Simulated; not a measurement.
# Pd2F6Tl2, PBE: a self-consistent calculation at fixed positions

Program: an electronic-structure code (development build), plane waves with its own PAW datasets. The cell is a known structure type with other elements put in, at an estimated volume. It was generated, and needn't be a real material.

## Input

Lengths are in Å, energies in eV and positions fractional. Keys for the starting density, mixing and convergence are left out.

```yaml
crystal:
  lattice:
    - [0.0, 4.27962527, 4.27962527]
    - [4.27962527, 0.0, 4.27962527]
    - [4.27962527, 4.27962527, 0.0]
  atoms:
    - { symbol: Pd, position: [0.0, 0.0, 0.0], spin: 2.0 }
    - { symbol: Pd, position: [0.5, 0.5, 0.5], spin: 2.0 }
    - { symbol: F, position: [0.75, 0.25, 0.25] }
    - { symbol: F, position: [0.25, 0.75, 0.75] }
    - { symbol: F, position: [0.25, 0.75, 0.25] }
    - { symbol: F, position: [0.75, 0.25, 0.75] }
    - { symbol: F, position: [0.25, 0.25, 0.75] }
    - { symbol: F, position: [0.75, 0.75, 0.25] }
    - { symbol: Tl, position: [0.25, 0.25, 0.25] }
    - { symbol: Tl, position: [0.75, 0.75, 0.75] }
kpoints:
  mp_grid: { grid: [4, 4, 4], shift: [0.0, 0.0, 0.0] }
magnetization:
  spin_polarized: true
scf:
  occupations: { method: fermi_dirac }
hamiltonian:
  pseudopotentials: { kind: paw }
  xc: pbe
basis:
  ecutwfc: 420
```

## Result

- Free energy: -41681.8033 eV per cell, -4168.1803 eV per atom (its zero depends on the PAW datasets)
- Energy extrapolated to zero smearing: -41681.7941 eV per cell
- Valence electrons: 104
- k-points at the start of the run: 36 (the crystal's symmetry wasn't imposed)
- Spin: collinear
- Total spin moment of the cell: about 0.0 μB

Electrons near each atom are the smooth valence density's integral over a sphere (radii in Å: Pd 1.40, F 0.96, Tl 1.40). The spheres may overlap, only waves up to 11 Å⁻¹ are summed, and the values aren't ionic charges. The spin moments are the program's own, from other spheres that don't overlap.

| Atom | Electrons | Spin moment, μB |
|---|---|---|
| Pd 1 | 17.11 | -0.86 |
| Pd 2 | 17.11 | 0.86 |
| F 3 | 6.67 | 0.00 |
| F 4 | 6.67 | 0.00 |
| F 5 | 6.67 | 0.00 |
| F 6 | 6.67 | 0.00 |
| F 7 | 6.67 | 0.00 |
| F 8 | 6.67 | 0.00 |
| Tl 9 | 11.09 | 0.00 |
| Tl 10 | 11.09 | 0.00 |

Long-wave Fourier components of the smooth valence density, as its integral over the cell times exp(-iG·r), in electrons:

| h k l | d, Å | Re | Im |
|---|---|---|---|
| 0 1 1 | 4.280 | 22.4 | 0.00 |
| 1 0 1 | 4.280 | 22.4 | 0.00 |
| 1 1 0 | 4.280 | 22.4 | 0.00 |
| 0 1 -1 | 3.026 | 26.2 | 0.00 |
| 1 0 -1 | 3.026 | 26.2 | 0.00 |
| 1 1 2 | 3.026 | 26.2 | 0.00 |
| 1 2 1 | 3.026 | 26.2 | 0.00 |
| 1 -1 0 | 3.026 | 26.2 | 0.00 |
| 2 1 1 | 3.026 | 26.2 | 0.00 |
| 0 0 2 | 2.471 | -20.5 | 0.00 |
| 0 2 0 | 2.471 | -20.5 | 0.00 |
| 2 0 0 | 2.471 | -20.5 | 0.00 |
| 2 2 2 | 2.471 | -20.5 | 0.00 |
| 0 2 2 | 2.140 | 50.7 | 0.00 |

This state isn't known to be the ground state.
